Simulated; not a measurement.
# Nb4O5FK, PBE +U: a self-consistent calculation at fixed positions

Program: an electronic-structure code (development build), plane waves with its own PAW datasets. The cell is strained, with displaced atoms. It was generated, and needn't be a real material.

## Input

Lengths are in Å, energies in eV and positions fractional. Keys for the starting density, mixing and convergence are left out.

```yaml
crystal:
  lattice:
    - [4.22483, 0.009724, 0.012976]
    - [0.009724, 4.19368, -0.005277]
    - [0.026161, -0.01064, 8.45111]
  atoms:
    - { symbol: Nb, position: [0.493009, 0.928723, 0.012538], spin: 1.0 }
    - { symbol: Nb, position: [0.981321, 0.48027, 0.025046], spin: -1.0 }
    - { symbol: O, position: [0.975974, 0.047581, 0.994354] }
    - { symbol: Nb, position: [0.480576, 0.504709, 0.236143], spin: -1.0 }
    - { symbol: Nb, position: [0.490891, 0.481916, 0.775722], spin: -1.0 }
    - { symbol: F, position: [0.416109, 0.490126, 0.519864] }
    - { symbol: O, position: [0.030995, 0.443885, 0.256628] }
    - { symbol: O, position: [0.521445, 0.993199, 0.231423] }
    - { symbol: O, position: [0.955571, 0.478008, 0.768548] }
    - { symbol: O, position: [0.488474, 0.017728, 0.720975] }
    - { symbol: K, position: [0.982888, 0.09316, 0.4972] }
kpoints:
  mp_grid: { grid: [4, 4, 2], shift: [0.5, 0.5, 0.5] }
magnetization:
  spin_polarized: true
scf:
  occupations: { method: fermi_dirac }
hamiltonian:
  pseudopotentials: { kind: paw }
  xc: pbe
  hubbard:
    sites: [{ species: Nb, l: d, u_eff: 2.59 }]
    projectors: all-electron-ortho-atomic
basis:
  ecutwfc: 420
```

## Result

- Free energy: -23388.1052 eV per cell, -2126.1914 eV per atom (its zero depends on the PAW datasets)
- Energy extrapolated to zero smearing: -23388.0681 eV per cell
- Valence electrons: 98
- k-points at the start of the run: 16
- Spin: collinear
- Total spin moment of the cell: about -0.8 μB

Electrons near each atom are the smooth valence density's integral over a sphere (radii in Å: Nb 1.40, O 0.95, F 0.96, K 1.40). The spheres may overlap, only waves up to 11 Å⁻¹ are summed, and the values aren't ionic charges. The spin moments are the program's own, from other spheres that don't overlap.

| Atom | Electrons | Spin moment, μB |
|---|---|---|
| Nb 1 | 11.96 | 0.04 |
| Nb 2 | 12.17 | 0.02 |
| O 3 | 5.85 | -0.01 |
| Nb 4 | 11.77 | -0.17 |
| Nb 5 | 11.54 | -0.23 |
| F 6 | 6.71 | 0.00 |
| O 7 | 5.82 | 0.00 |
| O 8 | 5.84 | 0.01 |
| O 9 | 5.73 | 0.01 |
| O 10 | 5.66 | 0.00 |
| K 11 | 7.89 | 0.00 |

Long-wave Fourier components of the smooth valence density, as the integral over the cell of the density times exp(-iG·r), in electrons:

| h k l | d, Å | Re | Im |
|---|---|---|---|
| 0 0 1 | 8.451 | 17.3 | -2.01 |
| 0 0 2 | 4.226 | -2.12 | -5.46 |
| 1 0 0 | 4.225 | -12.2 | -1.88 |
| 0 1 0 | 4.194 | -14.4 | -6.31 |
| 1 0 1 | 3.788 | 0.84 | 2.72 |
| 1 0 -1 | 3.770 | 3.67 | 5.09 |
| 0 1 -1 | 3.760 | 0.80 | 4.83 |
| 0 1 1 | 3.753 | 2.91 | 4.91 |
| 1 0 2 | 2.997 | 16.3 | 3.28 |
| 1 1 0 | 2.983 | -3.04 | -4.94 |
| 0 1 -2 | 2.980 | 14.5 | 2.58 |
| 1 0 -2 | 2.978 | 17.6 | -4.31 |
| 0 1 2 | 2.973 | 15.9 | -1.32 |
| 1 -1 0 | 2.969 | -3.72 | 12.7 |

This state isn't known to be the ground state.
